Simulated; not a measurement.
# ErRh3B, HSE06: a self-consistent calculation at fixed positions

Program: an electronic-structure code (development build), plane waves with its own PAW datasets. The cell is a known structure type with other elements put in, at an estimated volume. It was generated, and needn't be a real material.

## Input

Lengths are in Å, energies in eV and positions fractional. Keys for the starting density, mixing and convergence are left out.

```yaml
crystal:
  lattice:
    - [4.1116, 0.0, 0.0]
    - [0.0, 4.1116, 0.0]
    - [0.0, 0.0, 4.1116]
  atoms:
    - { symbol: Er, position: [0.0, 0.0, 0.0] }
    - { symbol: Rh, position: [0.0, 0.5, 0.5] }
    - { symbol: Rh, position: [0.5, 0.0, 0.5] }
    - { symbol: Rh, position: [0.5, 0.5, 0.0] }
    - { symbol: B, position: [0.5, 0.5, 0.5] }
kpoints:
  mp_grid: { grid: [3, 3, 3], shift: [0, 0, 0] }
magnetization:
  spin_polarized: false
scf:
  occupations: { method: fermi_dirac }
hamiltonian:
  pseudopotentials: { kind: paw }
  xc: hse06
basis:
  ecutwfc: 420
```

## Result

The hybrid ran on the mesh above. Its free energy and density were then corrected to a 5×5×5 mesh, by adding the change that a PBE run showed between the two meshes.

- Free energy: -31457.4780 eV per cell, -6291.4956 eV per atom (its zero depends on the PAW datasets)
- Valence electrons: 76
- Spin: not polarised

Electrons near each atom are the smooth valence density's integral over a sphere (radii in Å: Er 1.40, Rh 1.40, B 1.15). The spheres may overlap, only waves up to 11 Å⁻¹ are summed, and the values aren't ionic charges.

| Atom | Electrons |
|---|---|
| Er 1 | 20.13 |
| Rh 2 | 16.61 |
| Rh 3 | 16.61 |
| Rh 4 | 16.61 |
| B 5 | 3.60 |

Long-wave Fourier components of the smooth valence density, as its integral over the cell times exp(-iG·r), in electrons:

| h k l | d, Å | Re | Im |
|---|---|---|---|
| 0 0 1 | 4.112 | 2.08 | 0.00 |
| 0 1 0 | 4.112 | 2.08 | 0.00 |
| 1 0 0 | 4.112 | 2.08 | 0.00 |
| 0 1 1 | 2.907 | 5.04 | 0.00 |
| 0 1 -1 | 2.907 | 5.04 | 0.00 |
| 1 0 1 | 2.907 | 5.04 | 0.00 |
| 1 0 -1 | 2.907 | 5.04 | 0.00 |
| 1 1 0 | 2.907 | 5.04 | 0.00 |
| 1 -1 0 | 2.907 | 5.04 | 0.00 |
| 1 1 1 | 2.374 | 36.6 | 0.00 |
| 1 1 -1 | 2.374 | 36.6 | 0.00 |
| 1 -1 1 | 2.374 | 36.6 | 0.00 |
| 1 -1 -1 | 2.374 | 36.6 | 0.00 |
| 0 0 2 | 2.056 | 31.9 | 0.00 |

This state isn't known to be the ground state.
